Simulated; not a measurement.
# P2O4, r2SCAN50: a self-consistent calculation at fixed positions

Program: an electronic-structure code (development build), plane waves with its own PAW datasets. The cell is a known structure type with other elements put in, at an estimated volume. It was generated, and needn't be a real material.

## Input

Lengths are in Å, energies in eV and positions fractional. Keys for the starting density, mixing and convergence are left out.

```yaml
crystal:
  lattice:
    - [4.660798, 0.0, 0.0]
    - [0.0, 4.660798, 0.0]
    - [0.0, 0.0, 3.213063]
  atoms:
    - { symbol: P, position: [0.0, 0.0, 0.0] }
    - { symbol: P, position: [0.5, 0.5, 0.5] }
    - { symbol: O, position: [0.31, 0.31, 0.0] }
    - { symbol: O, position: [0.19, 0.81, 0.5] }
    - { symbol: O, position: [0.69, 0.69, 0.0] }
    - { symbol: O, position: [0.81, 0.19, 0.5] }
kpoints:
  mp_grid: { grid: [2, 2, 3], shift: [0, 0, 0] }
magnetization:
  spin_polarized: false
scf:
  occupations: { method: fermi_dirac, width: 0.0231 }
hamiltonian:
  pseudopotentials: { kind: paw }
  xc: r2scan50
basis:
  ecutwfc: 500
```

## Result

The hybrid ran on the mesh above. Its free energy and density were then corrected to a 4×4×6 mesh, by adding the change that an r2SCAN run showed between the two meshes.

- Free energy: -3779.1824 eV per cell, -629.8637 eV per atom (its zero depends on the PAW datasets)
- Valence electrons: 34
- k-points at the start of the run: 6
- Spin: not polarised

Electrons near each atom are the smooth valence density's integral over a sphere (radii in Å: P 1.39, O 0.95). The spheres may overlap, only waves up to 11 Å⁻¹ are summed, and the values aren't ionic charges.

| Atom | Electrons |
|---|---|
| P 1 | 4.46 |
| P 2 | 4.46 |
| O 3 | 5.61 |
| O 4 | 5.61 |
| O 5 | 5.61 |
| O 6 | 5.61 |

Long-wave Fourier components of the smooth valence density, as its integral over the cell times exp(-iG·r), in electrons:

| h k l | d, Å | Re | Im |
|---|---|---|---|
| 1 1 0 | 3.296 | 5.85 | 0.00 |
| 1 -1 0 | 3.296 | 5.85 | 0.00 |
| 0 1 1 | 2.645 | -3.96 | 0.00 |
| 0 1 -1 | 2.645 | -3.96 | 0.00 |
| 1 0 1 | 2.645 | -3.96 | 0.00 |
| 1 0 -1 | 2.645 | -3.96 | 0.00 |
| 0 2 0 | 2.330 | -8.99 | 0.00 |
| 2 0 0 | 2.330 | -8.99 | 0.00 |
| 1 1 1 | 2.301 | -12.3 | 0.00 |
| 1 1 -1 | 2.301 | -12.3 | 0.00 |
| 1 -1 1 | 2.301 | 12.3 | 0.00 |
| 1 -1 -1 | 2.301 | 12.3 | 0.00 |
| 1 2 0 | 2.084 | 8.03 | 0.00 |
| 1 -2 0 | 2.084 | -8.03 | 0.00 |

This state isn't known to be the ground state.
